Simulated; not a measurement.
# O6Co2Sr4Cl2, LDA: a self-consistent calculation at fixed positions

Program: an electronic-structure code (development build), plane waves with its own PAW datasets. The cell matches entry 4002300 of the Crystallography Open Database, at 0.961 times its volume per atom.

## Input

Lengths are in Å, energies in eV and positions fractional. Keys for the starting density, mixing and convergence are left out.

```yaml
crystal:
  lattice:
    - [3.85119253, 0.0, 0.0]
    - [0.0, 3.85119253, 0.0]
    - [0.0, 0.0, 14.12034192]
  atoms:
    - { symbol: O, position: [0.25, 0.25, 0.0745] }
    - { symbol: O, position: [0.75, 0.75, 0.9255] }
    - { symbol: Co, position: [0.25, 0.25, 0.2069], spin: 0.07 }
    - { symbol: Co, position: [0.75, 0.75, 0.7931], spin: -0.07 }
    - { symbol: Sr, position: [0.75, 0.75, 0.3442] }
    - { symbol: Sr, position: [0.25, 0.25, 0.6558] }
    - { symbol: Sr, position: [0.75, 0.75, 0.0981] }
    - { symbol: Sr, position: [0.25, 0.25, 0.9019] }
    - { symbol: Cl, position: [0.25, 0.25, 0.4247] }
    - { symbol: Cl, position: [0.75, 0.75, 0.5753] }
    - { symbol: O, position: [0.25, 0.75, 0.2296] }
    - { symbol: O, position: [0.75, 0.25, 0.2296] }
    - { symbol: O, position: [0.75, 0.25, 0.7704] }
    - { symbol: O, position: [0.25, 0.75, 0.7704] }
kpoints:
  mp_grid: { grid: [5, 5, 2], shift: [0.5, 0.5, 0.0] }
magnetization:
  spin_polarized: true
scf:
  occupations: { method: fermi_dirac }
  lower_state_search: "off"
hamiltonian:
  pseudopotentials: { kind: paw }
  xc: lda
basis:
  ecutwfc: 420
```

## Result

- Free energy: -29338.2541 eV per cell, -2095.5896 eV per atom (its zero depends on the PAW datasets)
- Valence electrons: 124
- Spin: collinear, with every site's spin moment under 0.01 μB

Electrons near each atom are the smooth valence density's integral over a sphere (radii in Å: O 0.95, Co 1.39, Sr 1.40, Cl 1.28). The spheres may overlap, only waves up to 11 Å⁻¹ are summed, and the values aren't ionic charges.

| Atom | Electrons |
|---|---|
| O 1 | 5.59 |
| O 2 | 5.59 |
| Co 3 | 17.42 |
| Co 4 | 17.42 |
| Sr 5 | 8.13 |
| Sr 6 | 8.13 |
| Sr 7 | 8.13 |
| Sr 8 | 8.13 |
| Cl 9 | 6.24 |
| Cl 10 | 6.24 |
| O 11 | 5.64 |
| O 12 | 5.64 |
| O 13 | 5.64 |
| O 14 | 5.64 |

Long-wave Fourier components of the smooth valence density, as its integral over the cell times exp(-iG·r), in electrons:

| h k l | d, Å | Re | Im |
|---|---|---|---|
| 0 0 1 | 14.120 | 15.4 | 0.00 |
| 0 0 2 | 7.060 | -36.2 | 0.00 |
| 0 0 3 | 4.707 | -19.5 | 0.00 |
| 0 1 1 | 3.716 | -18.5 | 0.00 |
| 0 1 -1 | 3.716 | 18.5 | 0.00 |
| 1 0 1 | 3.716 | -18.5 | 0.00 |
| 1 0 -1 | 3.716 | 18.5 | 0.00 |
| 0 0 4 | 3.530 | 7.45 | 0.00 |
| 0 1 2 | 3.381 | -14.5 | 0.00 |
| 0 1 -2 | 3.381 | 14.5 | 0.00 |
| 1 0 2 | 3.381 | -14.5 | 0.00 |
| 1 0 -2 | 3.381 | 14.5 | 0.00 |
| 0 1 3 | 2.981 | 12.0 | 0.00 |
| 0 1 -3 | 2.981 | -12.0 | 0.00 |

This state isn't known to be the ground state.
